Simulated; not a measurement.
# PbAu3Zr, PBE: a self-consistent calculation at fixed positions

Program: an electronic-structure code (development build), plane waves with its own PAW datasets. The cell is a known structure type with other elements put in, at an estimated volume. It was generated, and needn't be a real material.

## Input

Lengths are in Å, energies in eV and positions fractional. Keys for the starting density, mixing and convergence are left out.

```yaml
crystal:
  lattice:
    - [3.392257, 3.396289, 0.0]
    - [3.392257, -3.396289, 0.0]
    - [0.0, 0.0, -4.761831]
  atoms:
    - { symbol: Pb, position: [0.0, 0.0, 0.0] }
    - { symbol: Au, position: [0.482, 0.038, 0.5] }
    - { symbol: Au, position: [0.962, 0.518, 0.5] }
    - { symbol: Au, position: [0.48, 0.52, 0.0] }
    - { symbol: Zr, position: [0.469, 0.531, 0.5] }
kpoints:
  mp_grid: { grid: [4, 4, 4], shift: [0.5, 0.5, 0.0] }
magnetization:
  spin_polarized: false
scf:
  occupations: { method: fermi_dirac }
  lower_state_search: "off"
hamiltonian:
  pseudopotentials: { kind: paw }
  xc: pbe
basis:
  ecutwfc: 420
```

## Result

- Free energy: -55533.8529 eV per cell, -11106.7706 eV per atom (its zero depends on the PAW datasets)
- Energy extrapolated to zero smearing: -55533.7927 eV per cell
- Valence electrons: 83
- k-points at the start of the run: 18
- Spin: not polarised

Electrons near each atom are the smooth valence density's integral over a sphere (radii in Å: Pb 1.40, Au 1.40, Zr 1.40). The spheres may overlap, only waves up to 11 Å⁻¹ are summed, and the values aren't ionic charges.

| Atom | Electrons |
|---|---|
| Pb 1 | 11.83 |
| Au 2 | 18.09 |
| Au 3 | 18.09 |
| Au 4 | 18.13 |
| Zr 5 | 11.16 |

Long-wave Fourier components of the smooth valence density, as its integral over the cell times exp(-iG·r), in electrons:

| h k l | d, Å | Re | Im |
|---|---|---|---|
| 0 1 0 | 4.800 | -13.8 | 1.73 |
| 1 0 0 | 4.800 | -13.8 | -1.73 |
| 0 0 1 | 4.762 | -13.7 | 0.00 |
| 1 -1 0 | 3.396 | 2.85 | -3.14 |
| 1 1 0 | 3.392 | 2.38 | 0.00 |
| 0 1 1 | 3.381 | 2.41 | 1.91 |
| 0 1 -1 | 3.381 | 2.41 | 1.91 |
| 1 0 1 | 3.381 | 2.41 | -1.91 |
| 1 0 -1 | 3.381 | 2.41 | -1.91 |
| 1 -1 1 | 2.765 | 32.6 | 8.15 |
| 1 -1 -1 | 2.765 | 32.6 | 8.15 |
| 1 1 1 | 2.763 | 33.6 | 0.00 |
| 1 1 -1 | 2.763 | 33.6 | 0.00 |
| 0 2 0 | 2.400 | 35.9 | -10.3 |

This state isn't known to be the ground state.
